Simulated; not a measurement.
# RbCd4As3, PBE: a self-consistent calculation at fixed positions

Program: an electronic-structure code (development build), plane waves with its own PAW datasets. The cell is strained, with displaced atoms. It was generated, and needn't be a real material.

## Input

Lengths are in Å, energies in eV and positions fractional. Keys for the starting density, mixing and convergence are left out.

```yaml
crystal:
  lattice:
    - [4.464026, 0.062438, -0.058761]
    - [-2.17794, 3.917071, 0.037336]
    - [-2.375694, 1.310156, 12.620634]
  atoms:
    - { symbol: Rb, position: [0.503316, 0.520936, 0.500418] }
    - { symbol: Cd, position: [0.124364, 0.930783, 0.255665] }
    - { symbol: Cd, position: [0.88485, 0.101815, 0.73986] }
    - { symbol: Cd, position: [0.323425, 0.660267, 0.910821] }
    - { symbol: Cd, position: [0.708537, 0.3346, 0.088727] }
    - { symbol: As, position: [0.247563, 0.813436, 0.689928] }
    - { symbol: As, position: [0.753063, 0.197167, 0.309878] }
    - { symbol: As, position: [0.963944, 0.969836, 0.988227] }
kpoints:
  mp_grid: { grid: [5, 5, 2], shift: [0.5, 0.0, 0.0] }
magnetization:
  spin_polarized: false
scf:
  occupations: { method: fermi_dirac }
  lower_state_search: "off"
hamiltonian:
  pseudopotentials: { kind: paw }
  xc: pbe
basis:
  ecutwfc: 420
```

## Result

- Free energy: -50855.0886 eV per cell, -6356.8861 eV per atom (its zero depends on the PAW datasets)
- Energy extrapolated to zero smearing: -50855.0745 eV per cell
- Valence electrons: 134
- k-points at the start of the run: 26
- Spin: not polarised

Electrons near each atom are the smooth valence density's integral over a sphere (radii in Å: Rb 1.40, Cd 1.40, As 1.40). The spheres may overlap, only waves up to 11 Å⁻¹ are summed, and the values aren't ionic charges.

| Atom | Electrons |
|---|---|
| Rb 1 | 7.47 |
| Cd 2 | 18.75 |
| Cd 3 | 18.76 |
| Cd 4 | 18.70 |
| Cd 5 | 18.65 |
| As 6 | 14.06 |
| As 7 | 14.06 |
| As 8 | 14.03 |

Long-wave Fourier components of the smooth valence density, as its integral over the cell times exp(-iG·r), in electrons:

| h k l | d, Å | Re | Im |
|---|---|---|---|
| 0 0 1 | 12.585 | 26.4 | 1.12 |
| 0 0 2 | 6.293 | -19.4 | 0.96 |
| 0 0 3 | 4.195 | 29.3 | 2.93 |
| 0 1 0 | 3.924 | 24.8 | -0.30 |
| 1 0 0 | 3.902 | 18.1 | 3.19 |
| 0 1 1 | 3.867 | -19.8 | 1.31 |
| 1 0 -1 | 3.865 | -9.42 | 3.38 |
| 1 -1 -1 | 3.829 | 32.0 | 1.07 |
| 1 -1 0 | 3.744 | -14.8 | 3.14 |
| 0 1 -1 | 3.636 | 16.8 | 2.01 |
| 1 0 1 | 3.603 | 21.0 | 2.94 |
| 1 -1 -2 | 3.587 | 39.0 | -2.09 |
| 1 0 -2 | 3.517 | -31.6 | 5.29 |
| 0 1 2 | 3.505 | -42.0 | 5.51 |

This state isn't known to be the ground state.
